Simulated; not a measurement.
# S8Al4Na4, PBE: a self-consistent calculation at fixed positions

Program: an electronic-structure code (development build), plane waves with its own PAW datasets. The cell is a known structure type with other elements put in, at an estimated volume. It was generated, and needn't be a real material.

## Input

Lengths are in Å, energies in eV and positions fractional. Keys for the starting density, mixing and convergence are left out.

```yaml
crystal:
  lattice:
    - [6.898336, 0.0, 0.0]
    - [0.0, 8.357311, 0.0]
    - [0.0, 0.0, 6.595823]
  atoms:
    - { symbol: S, position: [0.0637, 0.1152, 0.6337] }
    - { symbol: S, position: [0.9363, 0.8848, 0.1337] }
    - { symbol: S, position: [0.4363, 0.6152, 0.1337] }
    - { symbol: S, position: [0.5637, 0.3848, 0.6337] }
    - { symbol: S, position: [0.406, 0.1371, 0.1131] }
    - { symbol: S, position: [0.594, 0.8629, 0.6131] }
    - { symbol: S, position: [0.094, 0.6371, 0.6131] }
    - { symbol: S, position: [0.906, 0.3629, 0.1131] }
    - { symbol: Al, position: [0.0735, 0.1256, 0.0] }
    - { symbol: Al, position: [0.9265, 0.8744, 0.5] }
    - { symbol: Al, position: [0.4265, 0.6256, 0.5] }
    - { symbol: Al, position: [0.5735, 0.3744, 0.0] }
    - { symbol: Na, position: [0.0849, 0.6188, 0.003] }
    - { symbol: Na, position: [0.9151, 0.3812, 0.503] }
    - { symbol: Na, position: [0.4151, 0.1188, 0.503] }
    - { symbol: Na, position: [0.5849, 0.8812, 0.003] }
kpoints:
  mp_grid: { grid: [3, 2, 3], shift: [0.5, 0.5, 0.0] }
magnetization:
  spin_polarized: false
scf:
  occupations: { method: fermi_dirac, width: 0.1175 }
  lower_state_search: "off"
hamiltonian:
  pseudopotentials: { kind: paw }
  xc: pbe
basis:
  ecutwfc: 420
```

## Result

- Free energy: -15329.6583 eV per cell, -958.1036 eV per atom (its zero depends on the PAW datasets)
- Energy extrapolated to zero smearing: -15329.6583 eV per cell
- Valence electrons: 96
- k-points at the start of the run: 4
- Spin: not polarised

Electrons near each atom are the smooth valence density's integral over a sphere (radii in Å: S 1.32, Al 1.40, Na 1.40). The spheres may overlap, only waves up to 11 Å⁻¹ are summed, and the values aren't ionic charges.

| Atom | Electrons |
|---|---|
| S 1 | 5.37 |
| S 2 | 5.37 |
| S 3 | 5.37 |
| S 4 | 5.37 |
| S 5 | 5.37 |
| S 6 | 5.37 |
| S 7 | 5.37 |
| S 8 | 5.37 |
| Al 9 | 2.01 |
| Al 10 | 2.01 |
| Al 11 | 2.01 |
| Al 12 | 2.01 |
| Na 13 | 8.47 |
| Na 14 | 8.47 |
| Na 15 | 8.47 |
| Na 16 | 8.47 |

Long-wave Fourier components of the smooth valence density, as the integral over the cell of the density times exp(-iG·r), in electrons:

| h k l | d, Å | Re | Im |
|---|---|---|---|
| 1 1 0 | 5.320 | -13.1 | 0.00 |
| 1 -1 0 | 5.320 | -13.1 | 0.00 |
| 0 1 1 | 5.178 | 0.36 | 14.5 |
| 0 1 -1 | 5.178 | -0.36 | 14.5 |
| 0 2 0 | 4.179 | 1.84 | 0.00 |
| 1 1 1 | 4.141 | 0.00 | 8.46 |
| 1 1 -1 | 4.141 | 0.00 | 8.46 |
| 1 -1 1 | 4.141 | 0.00 | 8.46 |
| 1 -1 -1 | 4.141 | 0.00 | 8.46 |
| 1 2 0 | 3.574 | -28.8 | 0.00 |
| 1 -2 0 | 3.574 | 28.8 | 0.00 |
| 2 0 0 | 3.449 | 29.4 | 0.00 |
| 0 0 2 | 3.298 | 30.5 | -25.8 |
| 2 1 0 | 3.188 | 18.1 | 0.00 |

This state isn't known to be the ground state.
